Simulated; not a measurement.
# Rh4Ru4, r2SCAN: a self-consistent calculation at fixed positions

Program: an electronic-structure code (development build), plane waves with its own PAW datasets. The cell is a known structure type with other elements put in, then strained and with its atoms displaced. It was generated, and needn't be a real material.

## Input

Lengths are in Å, energies in eV and positions fractional. Keys for the starting density, mixing and convergence are left out.

```yaml
crystal:
  lattice:
    - [6.074824, -0.009038, 0.352123]
    - [-0.00795, 5.543702, 0.192397]
    - [0.176605, 0.1097, 3.227983]
  atoms:
    - { symbol: Rh, position: [0.217681, 0.015395, 0.261218] }
    - { symbol: Rh, position: [0.795376, 0.000724, 0.725512] }
    - { symbol: Rh, position: [0.701681, 0.499426, 0.743859] }
    - { symbol: Rh, position: [0.313438, 0.486966, 0.277336] }
    - { symbol: Ru, position: [0.581664, 0.213378, 0.239345] }
    - { symbol: Ru, position: [0.420989, 0.815637, 0.760879] }
    - { symbol: Ru, position: [0.066696, 0.297215, 0.735473] }
    - { symbol: Ru, position: [0.937868, 0.700184, 0.279569] }
kpoints:
  mp_grid: { grid: [3, 3, 6], shift: [0.0, 0.0, 0.0] }
magnetization:
  spin_polarized: false
scf:
  occupations: { method: fermi_dirac }
  lower_state_search: "off"
hamiltonian:
  pseudopotentials: { kind: paw }
  xc: r2scan
basis:
  ecutwfc: 500
```

## Result

- Free energy: -49214.0556 eV per cell, -6151.7569 eV per atom (its zero depends on the PAW datasets)
- Energy extrapolated to zero smearing: -49213.8799 eV per cell
- Valence electrons: 132
- k-points at the start of the run: 28
- Spin: not polarised

Electrons near each atom are the smooth valence density's integral over a sphere (radii in Å: Rh 1.40, Ru 1.40). The spheres may overlap, only waves up to 11 Å⁻¹ are summed, and the values aren't ionic charges.

| Atom | Electrons |
|---|---|
| Rh 1 | 17.11 |
| Rh 2 | 17.00 |
| Rh 3 | 17.16 |
| Rh 4 | 17.11 |
| Ru 5 | 16.01 |
| Ru 6 | 15.73 |
| Ru 7 | 15.83 |
| Ru 8 | 15.69 |

Long-wave Fourier components of the smooth valence density, as its integral over the cell times exp(-iG·r), in electrons:

| h k l | d, Å | Re | Im |
|---|---|---|---|
| 1 0 0 | 6.046 | -1.83 | 0.03 |
| 0 1 0 | 5.534 | 0.38 | -3.57 |
| 1 -1 0 | 4.100 | 2.19 | -2.33 |
| 1 1 0 | 4.065 | 1.85 | -0.84 |
| 0 0 1 | 3.207 | -6.36 | 0.20 |
| 2 0 0 | 3.023 | -11.6 | 2.58 |
| 1 0 1 | 2.975 | -26.9 | 1.77 |
| 0 1 1 | 2.861 | -0.68 | 0.85 |
| 0 2 0 | 2.767 | 10.8 | 2.06 |
| 1 0 -1 | 2.709 | 18.6 | -1.38 |
| 0 1 -1 | 2.695 | 2.60 | -1.96 |
| 1 1 1 | 2.688 | 30.1 | -2.79 |
| 2 -1 0 | 2.663 | 22.4 | -0.49 |
| 2 1 0 | 2.643 | -28.1 | 2.98 |

This state isn't known to be the ground state.
